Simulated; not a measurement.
# GaO2Cu, PBE: a self-consistent calculation at fixed positions

Program: an electronic-structure code (development build), plane waves with its own PAW datasets. The cell is disordered. It was generated, and needn't be a real material.

## Input

Lengths are in Å, energies in eV and positions fractional. Keys for the starting density, mixing and convergence are left out.

```yaml
crystal:
  lattice:
    - [3.562466, -0.454443, -0.266123]
    - [-0.379963, 3.341806, 0.675339]
    - [-0.597283, -0.443859, 4.061242]
  atoms:
    - { symbol: Ga, position: [0.131341, 0.051531, 0.460917] }
    - { symbol: O, position: [0.581767, 0.606011, 0.615194] }
    - { symbol: O, position: [0.779271, 0.183223, 0.789573] }
    - { symbol: Cu, position: [0.421208, 0.684049, 0.079004] }
kpoints:
  mp_grid: { grid: [5, 5, 5], shift: [0.0, 0.5, 0.0] }
magnetization:
  spin_polarized: false
scf:
  occupations: { method: fermi_dirac }
  lower_state_search: "off"
hamiltonian:
  pseudopotentials: { kind: paw }
  xc: pbe
basis:
  ecutwfc: 420
```

## Result

- Free energy: -11537.6183 eV per cell, -2884.4046 eV per atom (its zero depends on the PAW datasets)
- Energy extrapolated to zero smearing: -11537.6069 eV per cell
- Valence electrons: 44
- k-points at the start of the run: 63
- Spin: not polarised

Electrons near each atom are the smooth valence density's integral over a sphere (radii in Å: Ga 1.40, O 0.95, Cu 1.40). The spheres may overlap, only waves up to 11 Å⁻¹ are summed, and the values aren't ionic charges.

| Atom | Electrons |
|---|---|
| Ga 1 | 11.84 |
| O 2 | 5.49 |
| O 3 | 5.44 |
| Cu 4 | 18.33 |

Long-wave Fourier components of the smooth valence density, as the integral over the cell of the density times exp(-iG·r), in electrons:

| h k l | d, Å | Re | Im |
|---|---|---|---|
| 0 0 1 | 4.037 | 1.73 | -2.06 |
| 1 0 0 | 3.431 | -10.2 | -7.47 |
| 0 1 0 | 3.319 | 1.18 | 9.49 |
| 1 0 -1 | 2.888 | -3.55 | -3.05 |
| 1 -1 0 | 2.721 | 7.02 | 12.7 |
| 0 1 1 | 2.640 | -2.55 | 11.0 |
| 0 1 -1 | 2.494 | -16.5 | 10.3 |
| 1 -1 -1 | 2.490 | -14.2 | 17.2 |
| 1 0 1 | 2.406 | -21.7 | 2.45 |
| 1 1 0 | 2.149 | 16.8 | -16.3 |
| 1 -1 1 | 2.079 | -7.29 | 12.2 |
| 0 0 2 | 2.018 | 10.2 | -7.89 |
| 1 1 -1 | 1.961 | 8.71 | 3.63 |
| 1 0 -2 | 1.898 | -0.02 | -22.0 |

This state isn't known to be the ground state.
